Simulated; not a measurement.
# Be2Pd2, PBE: a self-consistent calculation at fixed positions

Program: an electronic-structure code (development build), plane waves with its own PAW datasets. The cell is a known structure type with other elements put in, at an estimated volume. It was generated, and needn't be a real material.

## Input

Lengths are in Å, energies in eV and positions fractional. Keys for the starting density, mixing and convergence are left out.

```yaml
crystal:
  lattice:
    - [2.26980659, 2.26980659, 4.53961318]
    - [-2.26980659, 2.26980659, 0.0]
    - [2.26980659, 2.26980659, 0.0]
  atoms:
    - { symbol: Be, position: [0.0, 0.0, 0.0] }
    - { symbol: Be, position: [0.5, 0.5, 0.0] }
    - { symbol: Pd, position: [0.25, 0.0, 0.25], spin: 1, spin_axis: [-0.44475, -0.36918, -0.81603] }
    - { symbol: Pd, position: [0.75, 0.5, 0.25], spin: 1, spin_axis: [-0.93922, 0.16718, -0.29988] }
kpoints:
  mp_grid: { grid: [4, 6, 7], shift: [0.0, 0.5, 0.0] }
magnetization:
  noncollinear: true
  spin_orbit: false
scf:
  occupations: { method: gaussian, width: 0.039 }
hamiltonian:
  pseudopotentials: { kind: paw }
  xc: pbe
basis:
  ecutwfc: 420
```

## Result

- Free energy: -14128.5117 eV per cell, -3532.1279 eV per atom (its zero depends on the PAW datasets)
- Energy extrapolated to zero smearing: -14128.5112 eV per cell
- Valence electrons: 40
- k-points at the start of the run: 45
- Spin: spinor wavefunctions, with every site's spin moment under 0.01 μB

Electrons near each atom are the smooth valence density's integral over a sphere (radii in Å: Be 1.31, Pd 1.40). The spheres may overlap, only waves up to 11 Å⁻¹ are summed, and the values aren't ionic charges.

| Atom | Electrons |
|---|---|
| Be 1 | 3.96 |
| Be 2 | 3.96 |
| Pd 3 | 17.78 |
| Pd 4 | 17.78 |

Long-wave Fourier components of the smooth valence density, as its integral over the cell times exp(-iG·r), in electrons:

| h k l | d, Å | Re | Im |
|---|---|---|---|
| 0 0 1 | 2.621 | 0.86 | -20.6 |
| 1 1 0 | 2.621 | 0.86 | -20.6 |
| 1 -1 0 | 2.621 | 0.86 | -20.6 |
| 2 0 1 | 2.621 | 0.86 | 20.6 |
| 1 1 1 | 2.270 | -17.1 | 0.00 |
| 1 -1 1 | 2.270 | -17.1 | 0.00 |
| 2 0 0 | 2.270 | -17.2 | 0.00 |
| 0 2 0 | 1.605 | 9.84 | 0.00 |
| 1 1 -1 | 1.605 | 9.82 | 0.00 |
| 1 -1 -1 | 1.605 | 9.82 | 0.00 |
| 2 0 2 | 1.605 | 9.84 | 0.00 |
| 3 1 1 | 1.605 | 9.84 | 0.00 |
| 3 -1 1 | 1.605 | 9.84 | 0.00 |
| 0 2 1 | 1.369 | -0.22 | -6.51 |

This state isn't known to be the ground state.
